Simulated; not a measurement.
# BiNaF6, a composed functional: a self-consistent calculation at fixed positions

Program: an electronic-structure code (development build), plane waves with its own PAW datasets. The cell matches entry 1527497 of the Crystallography Open Database, at 1.020 times its volume per atom.

## Input

Lengths are in Å, energies in eV and positions fractional. Keys for the starting density, mixing and convergence are left out.

```yaml
crystal:
  lattice:
    - [5.504327, 0.0, 0.0]
    - [-2.752163, 4.76689, 0.0]
    - [0.0, -3.177923, 5.086902]
  atoms:
    - { symbol: Bi, position: [0.0, 0.0, 0.0] }
    - { symbol: Na, position: [0.5, 0.0, 0.5] }
    - { symbol: F, position: [0.399, 0.214, 0.24] }
    - { symbol: F, position: [0.026, 0.425, 0.24] }
    - { symbol: F, position: [0.815, 0.841, 0.24] }
    - { symbol: F, position: [0.601, 0.786, 0.76] }
    - { symbol: F, position: [0.974, 0.575, 0.76] }
    - { symbol: F, position: [0.185, 0.159, 0.76] }
kpoints:
  mp_grid: { grid: [4, 5, 4], shift: [0.5, 0.0, 0.0] }
magnetization:
  spin_polarized: false
scf:
  occupations: { method: fermi_dirac }
  lower_state_search: "off"
hamiltonian:
  pseudopotentials: { kind: paw }
  xc: { exchange: r2scan, correlation: pbesol }
basis:
  ecutwfc: 500
```

## Result

- Free energy: -18785.0571 eV per cell, -2348.1321 eV per atom (its zero depends on the PAW datasets)
- Energy extrapolated to zero smearing: -18785.0571 eV per cell
- Valence electrons: 66
- k-points at the start of the run: 40
- Spin: not polarised

Electrons near each atom are the smooth valence density's integral over a sphere (radii in Å: Bi 1.40, Na 1.40, F 0.96). The spheres may overlap, only waves up to 11 Å⁻¹ are summed, and the values aren't ionic charges.

| Atom | Electrons |
|---|---|
| Bi 1 | 13.04 |
| Na 2 | 8.12 |
| F 3 | 6.71 |
| F 4 | 6.71 |
| F 5 | 6.71 |
| F 6 | 6.71 |
| F 7 | 6.71 |
| F 8 | 6.71 |

Long-wave Fourier components of the smooth valence density, as its integral over the cell times exp(-iG·r), in electrons:

| h k l | d, Å | Re | Im |
|---|---|---|---|
| 0 0 1 | 5.087 | 5.86 | 0.00 |
| 0 1 -1 | 4.550 | 10.4 | 0.00 |
| 1 0 0 | 4.550 | 10.4 | 0.00 |
| 1 -1 0 | 4.550 | 10.4 | 0.00 |
| 0 1 0 | 4.043 | 15.5 | 0.00 |
| 1 0 -1 | 4.043 | 15.5 | 0.00 |
| 1 -1 1 | 4.043 | 15.5 | 0.00 |
| 0 1 -2 | 2.979 | 16.4 | 0.00 |
| 1 -1 -1 | 2.979 | 16.4 | 0.00 |
| 1 0 1 | 2.979 | 16.4 | 0.00 |
| 1 1 -1 | 2.752 | -0.28 | 0.00 |
| 1 -2 1 | 2.752 | -0.28 | 0.00 |
| 2 -1 0 | 2.752 | -0.28 | 0.00 |
| 0 1 1 | 2.570 | -5.74 | 0.00 |

This state isn't known to be the ground state.
